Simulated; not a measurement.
# O7Be4Se, r2SCAN: a self-consistent calculation at fixed positions

Program: an electronic-structure code (development build), plane waves with its own PAW datasets. The cell is a known structure type with other elements put in, then strained and with its atoms displaced. It was generated, and needn't be a real material.

## Input

Lengths are in Å, energies in eV and positions fractional. Keys for the starting density, mixing and convergence are left out.

```yaml
crystal:
  lattice:
    - [0.049287, 3.703011, 3.782101]
    - [3.742511, 0.066913, 3.764476]
    - [3.765346, 3.708221, 0.044078]
  atoms:
    - { symbol: O, position: [0.755871, 0.745795, 0.761219] }
    - { symbol: O, position: [0.745938, 0.256162, 0.254111] }
    - { symbol: O, position: [0.755961, 0.247982, 0.744065] }
    - { symbol: O, position: [0.249784, 0.751599, 0.745138] }
    - { symbol: O, position: [0.253565, 0.74723, 0.253366] }
    - { symbol: O, position: [0.764463, 0.74256, 0.245777] }
    - { symbol: O, position: [0.258259, 0.247215, 0.744909] }
    - { symbol: Be, position: [0.624176, 0.620433, 0.637793] }
    - { symbol: Be, position: [0.129849, 0.621261, 0.62902] }
    - { symbol: Be, position: [0.629903, 0.625693, 0.117247] }
    - { symbol: Be, position: [0.63042, 0.124159, 0.627235] }
    - { symbol: Se, position: [0.997561, 0.995742, 0.997922] }
kpoints:
  mp_grid: { grid: [4, 4, 4], shift: [0.0, 0.5, 0.0] }
magnetization:
  spin_polarized: false
scf:
  occupations: { method: fermi_dirac, width: 0.0765 }
  lower_state_search: "off"
hamiltonian:
  pseudopotentials: { kind: paw }
  xc: r2scan
basis:
  ecutwfc: 500
```

## Result

- Free energy: -9837.9557 eV per cell, -819.8296 eV per atom (its zero depends on the PAW datasets)
- Energy extrapolated to zero smearing: -9837.9500 eV per cell
- Valence electrons: 66
- k-points at the start of the run: 32
- Spin: not polarised

Electrons near each atom are the smooth valence density's integral over a sphere (radii in Å: O 0.95, Be 1.31, Se 1.40). The spheres may overlap, only waves up to 11 Å⁻¹ are summed, and the values aren't ionic charges.

| Atom | Electrons |
|---|---|
| O 1 | 6.05 |
| O 2 | 5.86 |
| O 3 | 5.91 |
| O 4 | 5.89 |
| O 5 | 5.86 |
| O 6 | 5.85 |
| O 7 | 5.86 |
| Be 8 | 4.57 |
| Be 9 | 5.02 |
| Be 10 | 5.20 |
| Be 11 | 5.02 |
| Se 12 | 16.50 |

Long-wave Fourier components of the smooth valence density, as its integral over the cell times exp(-iG·r), in electrons:

| h k l | d, Å | Re | Im |
|---|---|---|---|
| 1 1 1 | 4.354 | 10.3 | -6.02 |
| 0 0 1 | 4.286 | 11.0 | 6.85 |
| 1 0 0 | 4.277 | 11.5 | 6.77 |
| 0 1 0 | 4.250 | 10.6 | 6.87 |
| 1 1 0 | 3.751 | 16.6 | 0.70 |
| 0 1 1 | 3.729 | 16.4 | 1.78 |
| 1 0 1 | 3.671 | 16.4 | 0.85 |
| 1 2 1 | 2.653 | 5.46 | 0.75 |
| 2 1 1 | 2.646 | 5.47 | 1.22 |
| 1 1 2 | 2.642 | 5.39 | 0.19 |
| 1 0 -1 | 2.635 | 5.49 | 0.68 |
| 0 1 -1 | 2.602 | 5.40 | 0.33 |
| 1 -1 0 | 2.591 | 5.34 | -1.13 |
| 2 2 1 | 2.275 | 8.94 | 4.28 |

This state isn't known to be the ground state.
